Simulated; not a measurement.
# GdAs, PBE: a self-consistent calculation at fixed positions

Program: an electronic-structure code (development build), plane waves with its own PAW datasets. The cell is strained, with displaced atoms. It was generated, and needn't be a real material.

## Input

Lengths are in Å, energies in eV and positions fractional. Keys for the starting density, mixing and convergence are left out.

```yaml
crystal:
  lattice:
    - [0.004924, 2.917447, 2.926537]
    - [2.932266, -0.000746, 2.932206]
    - [2.933082, 2.923933, -0.001562]
  atoms:
    - { symbol: Gd, position: [0.928206, 0.049821, 0.03705] }
    - { symbol: As, position: [0.545007, 0.490295, 0.493388] }
kpoints:
  mp_grid: { grid: [5, 5, 5], shift: [0.0, 0.0, 0.0] }
magnetization:
  spin_polarized: false
scf:
  occupations: { method: fermi_dirac }
  lower_state_search: "off"
hamiltonian:
  pseudopotentials: { kind: paw }
  xc: pbe
basis:
  ecutwfc: 420
```

## Result

- Free energy: -14183.7554 eV per cell, -7091.8777 eV per atom (its zero depends on the PAW datasets)
- Energy extrapolated to zero smearing: -14183.3404 eV per cell
- Valence electrons: 33
- k-points at the start of the run: 63
- Spin: not polarised

Electrons near each atom are the smooth valence density's integral over a sphere (radii in Å: Gd 1.40, As 1.40). The spheres may overlap, only waves up to 11 Å⁻¹ are summed, and the values aren't ionic charges.

| Atom | Electrons |
|---|---|
| Gd 1 | 15.90 |
| As 2 | 14.25 |

Long-wave Fourier components of the smooth valence density, as the integral over the cell of the density times exp(-iG·r), in electrons:

| h k l | d, Å | Re | Im |
|---|---|---|---|
| 0 0 1 | 3.383 | 0.34 | -3.13 |
| 0 1 0 | 3.382 | 0.09 | -4.24 |
| 1 1 1 | 3.381 | 0.76 | 0.87 |
| 1 0 0 | 3.373 | -0.10 | 8.11 |
| 0 1 1 | 2.930 | 18.7 | -4.28 |
| 1 1 0 | 2.930 | 19.9 | -0.79 |
| 1 0 1 | 2.921 | 19.6 | -0.17 |
| 1 2 1 | 2.073 | 13.7 | -3.63 |
| 0 1 -1 | 2.071 | 14.3 | -0.41 |
| 1 1 2 | 2.071 | 13.8 | -3.25 |
| 1 0 -1 | 2.071 | 12.4 | 2.05 |
| 1 -1 0 | 2.067 | 11.9 | 2.32 |
| 2 1 1 | 2.066 | 13.1 | -0.86 |
| 1 2 0 | 1.768 | -0.85 | 0.02 |

This state isn't known to be the ground state. Spin polarisation was switched off, and a magnetic state may lie much lower.
